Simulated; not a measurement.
# K3GaF6, r2SCAN: a self-consistent calculation at fixed positions

Program: an electronic-structure code (development build), plane waves with its own PAW datasets. The cell is strained, with displaced atoms. It was generated, and needn't be a real material.

## Input

Lengths are in Å, energies in eV and positions fractional. Keys for the starting density, mixing and convergence are left out.

```yaml
crystal:
  lattice:
    - [0.017943, 4.31055, 4.317292]
    - [4.297254, 0.018399, 4.316836]
    - [4.306672, 4.319513, 0.008981]
  atoms:
    - { symbol: K, position: [0.257449, 0.23293, 0.207204] }
    - { symbol: K, position: [0.753541, 0.746663, 0.752901] }
    - { symbol: K, position: [0.984193, 0.978233, 0.034935] }
    - { symbol: Ga, position: [0.488888, 0.518538, 0.488641] }
    - { symbol: F, position: [0.68757, 0.31132, 0.293925] }
    - { symbol: F, position: [0.275425, 0.743897, 0.287158] }
    - { symbol: F, position: [0.267327, 0.767487, 0.691999] }
    - { symbol: F, position: [0.733633, 0.272277, 0.71966] }
    - { symbol: F, position: [0.316051, 0.264809, 0.704978] }
    - { symbol: F, position: [0.767049, 0.688137, 0.275583] }
kpoints:
  mp_grid: { grid: [4, 4, 4], shift: [0.0, 0.0, 0.5] }
magnetization:
  spin_polarized: false
scf:
  occupations: { method: methfessel_paxton, width: 0.2326 }
  lower_state_search: "off"
hamiltonian:
  pseudopotentials: { kind: paw }
  xc: r2scan
basis:
  ecutwfc: 500
```

## Result

- Free energy: -13288.2730 eV per cell, -1328.8273 eV per atom (its zero depends on the PAW datasets)
- Energy extrapolated to zero smearing: -13288.2730 eV per cell
- Valence electrons: 82
- k-points at the start of the run: 32
- Spin: not polarised

Electrons near each atom are the smooth valence density's integral over a sphere (radii in Å: K 1.40, Ga 1.40, F 0.96). The spheres may overlap, only waves up to 11 Å⁻¹ are summed, and the values aren't ionic charges.

| Atom | Electrons |
|---|---|
| K 1 | 7.80 |
| K 2 | 7.81 |
| K 3 | 8.03 |
| Ga 4 | 13.73 |
| F 5 | 6.83 |
| F 6 | 6.80 |
| F 7 | 6.74 |
| F 8 | 6.74 |
| F 9 | 6.76 |
| F 10 | 6.77 |

Long-wave Fourier components of the smooth valence density, as its integral over the cell times exp(-iG·r), in electrons:

| h k l | d, Å | Re | Im |
|---|---|---|---|
| 1 1 1 | 4.987 | -14.4 | 0.17 |
| 0 0 1 | 4.973 | -11.8 | -2.27 |
| 1 0 0 | 4.959 | -10.8 | 0.10 |
| 0 1 0 | 4.959 | -9.19 | 2.21 |
| 1 1 0 | 4.313 | 17.4 | -0.38 |
| 1 0 1 | 4.306 | 16.9 | -0.08 |
| 0 1 1 | 4.293 | 18.3 | 0.64 |
| 2 1 1 | 3.050 | 14.9 | 8.18 |
| 1 1 2 | 3.050 | 14.9 | 4.00 |
| 1 2 1 | 3.046 | 14.5 | 2.69 |
| 0 1 -1 | 3.044 | 13.7 | -4.24 |
| 1 0 -1 | 3.039 | 15.7 | 2.31 |
| 1 -1 0 | 3.030 | 13.8 | -8.15 |
| 2 2 1 | 2.604 | -0.76 | 1.33 |

This state isn't known to be the ground state.
